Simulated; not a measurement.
# F4K2Mn, PBE with spin-orbit coupling: a self-consistent calculation at fixed positions

Program: an electronic-structure code (development build), plane waves with its own PAW datasets. The cell is a known structure type with other elements put in, at an estimated volume. It was generated, and needn't be a real material.

## Input

Lengths are in Å, energies in eV and positions fractional. Keys for the starting density, mixing and convergence are left out.

```yaml
crystal:
  lattice:
    - [0.0, 4.102103, 0.0]
    - [4.102103, 0.0, 0.0]
    - [2.051052, 2.051052, -6.29609]
  atoms:
    - { symbol: F, position: [0.0, 0.5, 0.0] }
    - { symbol: F, position: [0.5, 0.0, 0.0] }
    - { symbol: K, position: [0.3569, 0.3569, 0.2862] }
    - { symbol: K, position: [0.6431, 0.6431, 0.7138] }
    - { symbol: Mn, position: [0.0, 0.0, 0.0], spin: 4.5, spin_axis: [0.29588, 0.29588, -0.90825] }
    - { symbol: F, position: [0.1523, 0.1523, 0.6954] }
    - { symbol: F, position: [0.8477, 0.8477, 0.3046] }
kpoints:
  mp_grid: { grid: [5, 5, 3], shift: [0.0, 0.0, 0.5] }
magnetization:
  noncollinear: true
  spin_orbit: true
scf:
  occupations: { method: fermi_dirac, width: 0.0521 }
hamiltonian:
  pseudopotentials: { kind: paw_fr }
  xc: pbe
basis:
  ecutwfc: 420
```

## Result

- Free energy: -10214.6185 eV per cell, -1459.2312 eV per atom (its zero depends on the PAW datasets)
- Energy extrapolated to zero smearing: -10214.6185 eV per cell
- Valence electrons: 61
- k-points at the start of the run: 24
- Spin: spinor wavefunctions
- Total spin moment of the cell: about (1.5, 1.5, -4.5) μB

Electrons near each atom are the smooth valence density's integral over a sphere (radii in Å: F 0.96, K 1.40, Mn 1.40). The spheres may overlap, only waves up to 11 Å⁻¹ are summed, and the values aren't ionic charges. The spin moments are the program's own, under a smooth weight round each atom that overlaps its neighbours', so an atom can show some of a neighbour's spin and they needn't add up to the total.

| Atom | Electrons | Spin moment (x, y, z), μB |
|---|---|---|
| F 1 | 6.76 | 0.12, 0.12, -0.35 |
| F 2 | 6.76 | 0.12, 0.12, -0.35 |
| K 3 | 7.86 | 0.00, 0.00, 0.00 |
| K 4 | 7.86 | 0.00, 0.00, 0.00 |
| Mn 5 | 14.85 | 1.25, 1.25, -3.85 |
| F 6 | 6.74 | 0.09, 0.09, -0.27 |
| F 7 | 6.74 | 0.09, 0.09, -0.27 |

Long-wave Fourier components of the smooth valence density, as its integral over the cell times exp(-iG·r), in electrons:

| h k l | d, Å | Re | Im |
|---|---|---|---|
| 0 0 1 | 6.296 | 19.0 | 0.00 |
| 0 1 1 | 3.900 | 11.2 | 0.00 |
| 1 0 1 | 3.900 | 11.2 | 0.00 |
| 0 1 0 | 3.900 | 11.2 | 0.00 |
| 1 0 0 | 3.900 | 11.2 | 0.00 |
| 0 0 2 | 3.148 | 3.64 | 0.00 |
| 0 1 2 | 2.934 | 8.62 | 0.00 |
| 1 0 2 | 2.934 | 8.62 | 0.00 |
| 0 1 -1 | 2.934 | 8.62 | 0.00 |
| 1 0 -1 | 2.934 | 8.62 | 0.00 |
| 1 -1 0 | 2.901 | 20.0 | 0.00 |
| 1 1 1 | 2.901 | 20.0 | 0.00 |
| 1 1 2 | 2.635 | -6.15 | 0.00 |
| 1 -1 1 | 2.635 | -6.15 | 0.00 |

This state isn't known to be the ground state.
